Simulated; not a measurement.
# Tl2In2Nb4, r2SCAN: a self-consistent calculation at fixed positions

Program: an electronic-structure code (development build), plane waves with its own PAW datasets. The cell is a known structure type with other elements put in, at an estimated volume. It was generated, and needn't be a real material.

## Input

Lengths are in Å, energies in eV and positions fractional. Keys for the starting density, mixing and convergence are left out.

```yaml
crystal:
  lattice:
    - [-3.81205381, 3.81205381, 3.22278749]
    - [3.81205381, -3.81205381, 3.22278749]
    - [3.81205381, 3.81205381, -3.22278749]
  atoms:
    - { symbol: Tl, position: [0.25, 0.25, 0.0] }
    - { symbol: Tl, position: [0.75, 0.75, 0.0] }
    - { symbol: In, position: [0.75, 0.25, 0.5] }
    - { symbol: In, position: [0.25, 0.75, 0.5] }
    - { symbol: Nb, position: [0.6813, 0.1813, 0.8626] }
    - { symbol: Nb, position: [0.1813, 0.3187, 0.5] }
    - { symbol: Nb, position: [0.3187, 0.8187, 0.1374] }
    - { symbol: Nb, position: [0.8187, 0.6813, 0.5] }
kpoints:
  mp_grid: { grid: [4, 4, 4], shift: [0.5, 0.5, 0.5] }
magnetization:
  spin_polarized: false
scf:
  occupations: { method: cold, width: 0.2288 }
  lower_state_search: "off"
hamiltonian:
  pseudopotentials: { kind: paw }
  xc: r2scan
basis:
  ecutwfc: 500
```

## Result

- Free energy: -52385.4491 eV per cell, -6548.1811 eV per atom (its zero depends on the PAW datasets)
- Energy extrapolated to zero smearing: -52385.4516 eV per cell
- Valence electrons: 104
- k-points at the start of the run: 11
- Spin: not polarised

Electrons near each atom are the smooth valence density's integral over a sphere (radii in Å: Tl 1.40, In 1.40, Nb 1.40). The spheres may overlap, only waves up to 11 Å⁻¹ are summed, and the values aren't ionic charges.

| Atom | Electrons |
|---|---|
| Tl 1 | 11.34 |
| Tl 2 | 11.34 |
| In 3 | 12.08 |
| In 4 | 12.08 |
| Nb 5 | 11.18 |
| Nb 6 | 11.18 |
| Nb 7 | 11.18 |
| Nb 8 | 11.18 |

Long-wave Fourier components of the smooth valence density, as its integral over the cell times exp(-iG·r), in electrons:

| h k l | d, Å | Re | Im |
|---|---|---|---|
| 0 0 1 | 5.391 | -7.84 | 0.00 |
| 1 -1 0 | 5.391 | -7.84 | 0.00 |
| 1 -1 1 | 3.812 | 13.5 | 0.00 |
| 1 -1 -1 | 3.812 | 13.5 | 0.00 |
| 1 1 -1 | 3.223 | -2.26 | 0.00 |
| 0 1 1 | 3.014 | 18.6 | 0.00 |
| 0 1 -2 | 3.014 | -18.6 | 0.00 |
| 1 0 1 | 3.014 | -18.6 | 0.00 |
| 1 0 -2 | 3.014 | 18.6 | 0.00 |
| 1 -2 0 | 3.014 | -18.6 | 0.00 |
| 1 -2 1 | 3.014 | 18.6 | 0.00 |
| 2 -1 0 | 3.014 | 18.6 | 0.00 |
| 2 -1 -1 | 3.014 | -18.6 | 0.00 |
| 0 2 -1 | 2.766 | -2.94 | 0.00 |

This state isn't known to be the ground state.
